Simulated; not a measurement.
# Pd4O8Zn2, a composed functional: a self-consistent calculation at fixed positions

Program: an electronic-structure code (development build), plane waves with its own PAW datasets. The cell is a known structure type with other elements put in, at an estimated volume. It was generated, and needn't be a real material.

## Input

Lengths are in Å, energies in eV and positions fractional. Keys for the starting density, mixing and convergence are left out.

```yaml
crystal:
  lattice:
    - [0.0, 4.326338, 4.326338]
    - [4.326338, 0.0, 4.326338]
    - [4.326338, 4.326338, 0.0]
  atoms:
    - { symbol: Pd, position: [0.625, 0.625, 0.625] }
    - { symbol: Pd, position: [0.125, 0.625, 0.625] }
    - { symbol: Pd, position: [0.625, 0.625, 0.125] }
    - { symbol: Pd, position: [0.625, 0.125, 0.625] }
    - { symbol: O, position: [0.38, 0.38, 0.38] }
    - { symbol: O, position: [0.39, 0.87, 0.87] }
    - { symbol: O, position: [0.38, 0.38, 0.86] }
    - { symbol: O, position: [0.87, 0.39, 0.87] }
    - { symbol: O, position: [0.86, 0.38, 0.38] }
    - { symbol: O, position: [0.87, 0.87, 0.87] }
    - { symbol: O, position: [0.38, 0.86, 0.38] }
    - { symbol: O, position: [0.87, 0.87, 0.39] }
    - { symbol: Zn, position: [0.0, 0.0, 0.0] }
    - { symbol: Zn, position: [0.25, 0.25, 0.25] }
kpoints:
  mp_grid: { grid: [4, 4, 4], shift: [0.0, 0.0, 0.0] }
magnetization:
  spin_polarized: false
scf:
  occupations: { method: fermi_dirac }
  lower_state_search: "off"
hamiltonian:
  pseudopotentials: { kind: paw }
  xc: { exchange: { rpw86: 0.67, slater: 0.33 }, correlation: lda }
basis:
  ecutwfc: 420
```

## Result

- Free energy: -39223.6432 eV per cell, -2801.6888 eV per atom (its zero depends on the PAW datasets)
- Energy extrapolated to zero smearing: -39223.4366 eV per cell
- Valence electrons: 144
- k-points at the start of the run: 8
- Spin: not polarised

Electrons near each atom are the smooth valence density's integral over a sphere (radii in Å: Pd 1.40, O 0.95, Zn 1.40). The spheres may overlap, only waves up to 11 Å⁻¹ are summed, and the values aren't ionic charges.

| Atom | Electrons |
|---|---|
| Pd 1 | 17.42 |
| Pd 2 | 17.42 |
| Pd 3 | 17.42 |
| Pd 4 | 17.42 |
| O 5 | 5.63 |
| O 6 | 5.63 |
| O 7 | 5.63 |
| O 8 | 5.63 |
| O 9 | 5.63 |
| O 10 | 5.63 |
| O 11 | 5.63 |
| O 12 | 5.63 |
| Zn 13 | 11.92 |
| Zn 14 | 11.92 |

Long-wave Fourier components of the smooth valence density, as its integral over the cell times exp(-iG·r), in electrons:

| h k l | d, Å | Re | Im |
|---|---|---|---|
| 0 1 0 | 4.996 | -12.4 | 12.4 |
| 1 0 0 | 4.996 | -12.4 | 12.4 |
| 1 1 1 | 4.996 | -12.4 | -12.4 |
| 0 0 1 | 4.996 | -12.4 | 12.4 |
| 1 -1 0 | 3.059 | 17.1 | 0.00 |
| 0 1 -1 | 3.059 | 17.1 | 0.00 |
| 1 0 -1 | 3.059 | 17.1 | 0.00 |
| 1 1 2 | 3.059 | 17.1 | 0.00 |
| 1 2 1 | 3.059 | 17.1 | 0.00 |
| 2 1 1 | 3.059 | 17.1 | 0.00 |
| 0 2 1 | 2.609 | 21.9 | 21.9 |
| 1 2 2 | 2.609 | 21.9 | -21.9 |
| 1 -1 1 | 2.609 | 21.9 | -21.9 |
| 1 -1 -1 | 2.609 | 21.9 | 21.9 |

This state isn't known to be the ground state.
